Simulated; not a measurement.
# LuNi5NaBr, LDA: a self-consistent calculation at fixed positions

Program: an electronic-structure code (development build), plane waves with its own PAW datasets. The cell is a stack of two films. It was generated, and needn't be a real material.

## Input

Lengths are in Å, energies in eV and positions fractional. Keys for the starting density, mixing and convergence are left out.

```yaml
crystal:
  lattice:
    - [4.72731, 0.01884, -0.194975]
    - [0.017044, 4.06189, -0.017989]
    - [-0.341148, -0.034792, 7.72565]
  atoms:
    - { symbol: Lu, position: [0.093222, 0.996718, 0.462496] }
    - { symbol: Ni, position: [0.341372, 0.487419, 0.176858] }
    - { symbol: Ni, position: [0.842932, 0.511074, 0.180118] }
    - { symbol: Ni, position: [0.59209, 0.476894, 0.449165] }
    - { symbol: Ni, position: [0.095384, 0.985937, 0.09159] }
    - { symbol: Ni, position: [0.584154, 0.997969, 0.276298] }
    - { symbol: Na, position: [0.945171, 0.588388, 0.796436] }
    - { symbol: Br, position: [0.425054, 0.092266, 0.798602] }
kpoints:
  mp_grid: { grid: [4, 5, 3], shift: [0.5, 0.5, 0.0] }
magnetization:
  spin_polarized: false
scf:
  occupations: { method: fermi_dirac }
  lower_state_search: "off"
hamiltonian:
  pseudopotentials: { kind: paw }
  xc: lda
basis:
  ecutwfc: 420
```

## Result

- Free energy: -47519.8446 eV per cell, -5939.9806 eV per atom (its zero depends on the PAW datasets)
- Energy extrapolated to zero smearing: -47519.6737 eV per cell
- Valence electrons: 131
- k-points at the start of the run: 30
- Spin: not polarised

Electrons near each atom are the smooth valence density's integral over a sphere (radii in Å: Lu 1.40, Ni 1.38, Na 1.40, Br 1.40). The spheres may overlap, only waves up to 11 Å⁻¹ are summed, and the values aren't ionic charges.

| Atom | Electrons |
|---|---|
| Lu 1 | 22.82 |
| Ni 2 | 17.78 |
| Ni 3 | 17.68 |
| Ni 4 | 17.56 |
| Ni 5 | 17.52 |
| Ni 6 | 17.78 |
| Na 7 | 8.30 |
| Br 8 | 6.00 |

Long-wave Fourier components of the smooth valence density, as its integral over the cell times exp(-iG·r), in electrons:

| h k l | d, Å | Re | Im |
|---|---|---|---|
| 0 0 1 | 7.705 | -8.12 | -54.2 |
| 1 0 0 | 4.714 | 6.42 | -3.45 |
| 1 0 -1 | 4.183 | 7.12 | -15.0 |
| 0 1 0 | 4.062 | 2.03 | 1.14 |
| 1 0 1 | 3.877 | 12.0 | 3.08 |
| 0 0 2 | 3.852 | -6.87 | -8.09 |
| 0 1 -1 | 3.606 | -6.79 | 1.86 |
| 0 1 1 | 3.581 | -9.58 | 4.37 |
| 1 0 -2 | 3.116 | 26.6 | -0.70 |
| 1 1 0 | 3.089 | 15.8 | -12.2 |
| 1 -1 0 | 3.066 | 19.3 | -29.5 |
| 1 1 -1 | 2.931 | -15.4 | 17.9 |
| 1 -1 -1 | 2.898 | -16.3 | 14.3 |
| 1 0 2 | 2.866 | 5.18 | -24.7 |

This state isn't known to be the ground state.
